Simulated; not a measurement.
# F6Rb2KCr, r2SCAN +U: a self-consistent calculation at fixed positions

Program: an electronic-structure code (development build), plane waves with its own PAW datasets. The cell is a slab in vacuum. It was generated, and needn't be a real material.

## Input

Lengths are in Å, energies in eV and positions fractional. Keys for the starting density, mixing and convergence are left out.

```yaml
crystal:
  lattice:
    - [6.438149, 0.0, 0.0]
    - [-3.601211, -13.995752, 0.0]
    - [0.0, 0.0, 18.97166177]
  atoms:
    - { symbol: F, position: [0.704112, 0.559099, 0.55196334], spin: 0.0 }
    - { symbol: F, position: [0.367621, 0.874876, 0.48266639], spin: 0.0 }
    - { symbol: F, position: [0.931398, 0.869416, 0.46096946], spin: 0.0 }
    - { symbol: F, position: [0.274447, 0.556293, 0.53331614], spin: 0.0 }
    - { symbol: F, position: [0.889429, 0.359252, 0.48783794], spin: 0.0 }
    - { symbol: F, position: [0.740328, 0.079234, 0.53278115], spin: 0.0 }
    - { symbol: Rb, position: [0.426468, 0.371856, 0.4896291], spin: 0.0 }
    - { symbol: Rb, position: [0.206845, 0.064319, 0.52718343], spin: 0.0 }
    - { symbol: K, position: [0.991382, 0.549534, 0.44803666], spin: 0.0 }
    - { symbol: Cr, position: [0.797512, 0.195611, 0.51771928], spin: 3.0 }
kpoints:
  mp_grid: { grid: [3, 2, 1], shift: [0.0, 0.5, 0.0] }
magnetization:
  spin_polarized: true
scf:
  occupations: { method: fermi_dirac }
hamiltonian:
  pseudopotentials: { kind: paw }
  xc: r2scan
  hubbard: { projectors: atomic, sites: [{ species: Cr, l: d, u_eff: 4.81 }] }
efield:
  axis: 3
  dipole_correction: true
basis:
  ecutwfc: 500
```

## Result

- Free energy: -16334.5005 eV per cell, -1633.4501 eV per atom (its zero depends on the PAW datasets)
- Energy extrapolated to zero smearing: -16334.4512 eV per cell
- Valence electrons: 83
- k-points at the start of the run: 3
- Spin: collinear
- Total spin moment of the cell: about 3.0 μB

Electrons near each atom are the smooth valence density's integral over a sphere (radii in Å: F 0.96, Rb 1.40, K 1.40, Cr 1.40). The spheres may overlap, only waves up to 11 Å⁻¹ are summed, and the values aren't ionic charges. The spin moments are the program's own, from other spheres that don't overlap.

| Atom | Electrons | Spin moment, μB |
|---|---|---|
| F 1 | 6.50 | -0.47 |
| F 2 | 6.44 | -0.61 |
| F 3 | 6.45 | -0.57 |
| F 4 | 6.55 | -0.36 |
| F 5 | 6.66 | -0.02 |
| F 6 | 6.84 | -0.04 |
| Rb 7 | 7.42 | 0.01 |
| Rb 8 | 7.42 | 0.01 |
| K 9 | 7.82 | 0.00 |
| Cr 10 | 13.80 | 2.79 |

Eigenvalues of the Hubbard occupation matrices (spin up; spin down):

- Cr 10 3d: 0.68 0.98 0.98 1.00 1.00; 0.00 0.00 0.09 0.09 0.17

Long-wave Fourier components of the smooth valence density, as its integral over the cell times exp(-iG·r), in electrons:

| h k l | d, Å | Re | Im |
|---|---|---|---|
| 0 0 1 | 18.972 | -80.4 | 1.95 |
| 0 1 0 | 13.996 | -3.39 | -12.8 |
| 0 1 1 | 11.263 | 5.90 | 13.6 |
| 0 1 -1 | 11.263 | -0.16 | 12.0 |
| 0 0 2 | 9.486 | 73.2 | -3.77 |
| 0 1 2 | 7.852 | -7.19 | -14.5 |
| 0 1 -2 | 7.852 | 4.34 | -11.6 |
| 0 2 0 | 6.998 | 13.3 | -4.62 |
| 0 2 1 | 6.566 | -4.99 | 5.61 |
| 0 2 -1 | 6.566 | -19.8 | 2.46 |
| 0 0 3 | 6.324 | -62.3 | 5.34 |
| 1 -1 0 | 6.310 | -14.0 | 2.57 |
| 1 0 0 | 6.235 | 10.1 | 11.3 |
| 1 -1 1 | 5.987 | 11.5 | -1.43 |

This state isn't known to be the ground state.
